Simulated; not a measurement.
# O2Cl4Ni4, PBE +U: a self-consistent calculation at fixed positions

Program: an electronic-structure code (development build), plane waves with its own PAW datasets. The cell is a known structure type with other elements put in, at an estimated volume. It was generated, and needn't be a real material.

## Input

Lengths are in Å, energies in eV and positions fractional. Keys for the starting density, mixing and convergence are left out.

```yaml
crystal:
  lattice:
    - [4.63024775, 4.02257771, 0.0]
    - [4.63024775, -4.02257771, 0.0]
    - [0.69472661, 0.0, -5.00665551]
  atoms:
    - { symbol: O, position: [0.392, 0.392, 0.697] }
    - { symbol: O, position: [0.608, 0.608, 0.303] }
    - { symbol: Cl, position: [0.854, 0.496, 0.801] }
    - { symbol: Cl, position: [0.504, 0.146, 0.199] }
    - { symbol: Cl, position: [0.146, 0.504, 0.199] }
    - { symbol: Cl, position: [0.496, 0.854, 0.801] }
    - { symbol: Ni, position: [0.2964, 0.7036, 0.5] }
    - { symbol: Ni, position: [0.7036, 0.2964, 0.5] }
    - { symbol: Ni, position: [0.2167, 0.2167, 0.9857] }
    - { symbol: Ni, position: [0.7833, 0.7833, 0.0143] }
kpoints:
  mp_grid: { grid: [3, 3, 4], shift: [0.5, 0.5, 0.0] }
magnetization:
  spin_polarized: true
scf:
  occupations: { method: fermi_dirac }
hamiltonian:
  pseudopotentials: { kind: paw }
  xc: pbe
  hubbard:
    projectors: all-electron-ortho-atomic
    sites: [{ species: Ni, l: d, u_eff: 4.7 }]
basis:
  ecutwfc: 420
```

## Result

- Free energy: -28800.1741 eV per cell, -2880.0174 eV per atom (its zero depends on the PAW datasets)
- Energy extrapolated to zero smearing: -28800.1389 eV per cell
- Valence electrons: 112
- k-points at the start of the run: 19 (the crystal's symmetry wasn't imposed)
- Spin: collinear
- Total spin moment of the cell: about 0.0 μB

Electrons near each atom are the smooth valence density's integral over a sphere (radii in Å: O 0.95, Cl 1.28, Ni 1.38). The spheres may overlap, only waves up to 11 Å⁻¹ are summed, and the values aren't ionic charges. The spin moments are the program's own, from other spheres that don't overlap.

| Atom | Electrons | Spin moment, μB |
|---|---|---|
| O 1 | 5.51 | 0.01 |
| O 2 | 5.51 | 0.01 |
| Cl 3 | 6.32 | -0.03 |
| Cl 4 | 6.32 | -0.03 |
| Cl 5 | 6.32 | -0.03 |
| Cl 6 | 6.32 | -0.03 |
| Ni 7 | 17.11 | 1.49 |
| Ni 8 | 17.11 | 1.49 |
| Ni 9 | 17.52 | -1.38 |
| Ni 10 | 17.52 | -1.38 |

Long-wave Fourier components of the smooth valence density, as its integral over the cell times exp(-iG·r), in electrons:

| h k l | d, Å | Re | Im |
|---|---|---|---|
| 0 1 0 | 6.048 | -16.4 | 0.00 |
| 1 0 0 | 6.048 | -16.4 | 0.00 |
| 0 0 1 | 5.007 | 3.25 | 0.00 |
| 1 1 0 | 4.586 | -7.64 | 0.00 |
| 0 1 1 | 4.041 | 18.1 | 0.00 |
| 1 0 1 | 4.041 | 18.1 | 0.00 |
| 1 -1 0 | 4.023 | 3.29 | 0.00 |
| 0 1 -1 | 3.696 | 13.8 | 0.00 |
| 1 0 -1 | 3.696 | 13.8 | 0.00 |
| 1 1 1 | 3.640 | -53.9 | 0.00 |
| 1 1 -1 | 3.172 | -59.8 | 0.00 |
| 1 -1 1 | 3.136 | 44.2 | 0.00 |
| 1 -1 -1 | 3.136 | 44.2 | 0.00 |
| 0 2 0 | 3.024 | -40.1 | 0.00 |

This state isn't known to be the ground state.
